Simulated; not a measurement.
# NbWF6, PBE with spin-orbit coupling: a self-consistent calculation at fixed positions

Program: an electronic-structure code (development build), plane waves with its own PAW datasets. The cell is a known structure type with other elements put in, then strained and with its atoms displaced. It was generated, and needn't be a real material.

## Input

Lengths are in Å, energies in eV and positions fractional. Keys for the starting density, mixing and convergence are left out.

```yaml
crystal:
  lattice:
    - [-0.036186, 5.596371, 0.055976]
    - [5.422233, -0.036186, -0.072577]
    - [2.748391, 2.737389, -4.275435]
  atoms:
    - { symbol: Nb, position: [0.972145, 0.988374, 0.0092], spin: 1, spin_axis: [0.47609, 0.47418, -0.74061] }
    - { symbol: W, position: [0.50471, 0.522996, 0.972498], spin: 1, spin_axis: [0.47609, 0.47418, -0.74061] }
    - { symbol: F, position: [0.239327, 0.225716, 0.015004] }
    - { symbol: F, position: [0.213304, 0.735522, 0.063891] }
    - { symbol: F, position: [0.763864, 0.758477, 0.985128] }
    - { symbol: F, position: [0.734751, 0.261736, 0.994397] }
    - { symbol: F, position: [0.208282, 0.222225, 0.563578] }
    - { symbol: F, position: [0.781364, 0.756834, 0.433812] }
kpoints:
  mp_grid: { grid: [4, 4, 4], shift: [0.0, 0.5, 0.0] }
magnetization:
  noncollinear: true
  spin_orbit: true
scf:
  occupations: { method: fermi_dirac }
hamiltonian:
  pseudopotentials: { kind: paw_fr }
  xc: pbe
basis:
  ecutwfc: 420
```

## Result

- Free energy: -19811.6721 eV per cell, -2476.4590 eV per atom (its zero depends on the PAW datasets)
- Energy extrapolated to zero smearing: -19811.6027 eV per cell
- Valence electrons: 69
- k-points at the start of the run: 64
- Spin: spinor wavefunctions
- Total spin moment of the cell: about (0.0, 0.1, -2.0) μB

Electrons near each atom are the smooth valence density's integral over a sphere (radii in Å: Nb 1.40, W 1.40, F 0.96). The spheres may overlap, only waves up to 11 Å⁻¹ are summed, and the values aren't ionic charges. The spin moments are the program's own, under a smooth weight round each atom that overlaps its neighbours', so an atom can show some of a neighbour's spin and they needn't add up to the total.

| Atom | Electrons | Spin moment (x, y, z), μB |
|---|---|---|
| Nb 1 | 12.76 | 0.01, -0.03, 0.56 |
| W 2 | 12.70 | 0.01, 0.06, -1.72 |
| F 3 | 6.80 | 0.00, 0.00, -0.09 |
| F 4 | 6.81 | 0.01, 0.00, -0.09 |
| F 5 | 6.91 | 0.00, 0.00, -0.07 |
| F 6 | 6.83 | 0.00, 0.00, -0.13 |
| F 7 | 6.75 | 0.00, 0.00, -0.03 |
| F 8 | 6.82 | 0.00, 0.00, -0.06 |

Long-wave Fourier components of the smooth valence density, as its integral over the cell times exp(-iG·r), in electrons:

| h k l | d, Å | Re | Im |
|---|---|---|---|
| 1 0 0 | 4.722 | 3.67 | 2.06 |
| 1 0 1 | 4.637 | -0.73 | -0.28 |
| 0 1 1 | 4.630 | 4.63 | -0.16 |
| 0 1 0 | 4.522 | 0.83 | 2.22 |
| 0 0 1 | 4.265 | 31.4 | -1.13 |
| 1 -1 0 | 3.918 | 29.8 | -1.06 |
| 1 1 1 | 3.869 | 29.5 | 2.22 |
| 1 -1 -1 | 2.934 | 5.17 | -3.15 |
| 1 1 2 | 2.873 | 3.27 | -1.40 |
| 1 1 0 | 2.858 | 2.99 | 0.74 |
| 1 -1 1 | 2.840 | 2.96 | 2.18 |
| 2 0 1 | 2.798 | 2.41 | 2.09 |
| 0 2 1 | 2.710 | 2.20 | 1.86 |
| 1 0 -1 | 2.555 | -2.07 | 3.37 |

This state isn't known to be the ground state.
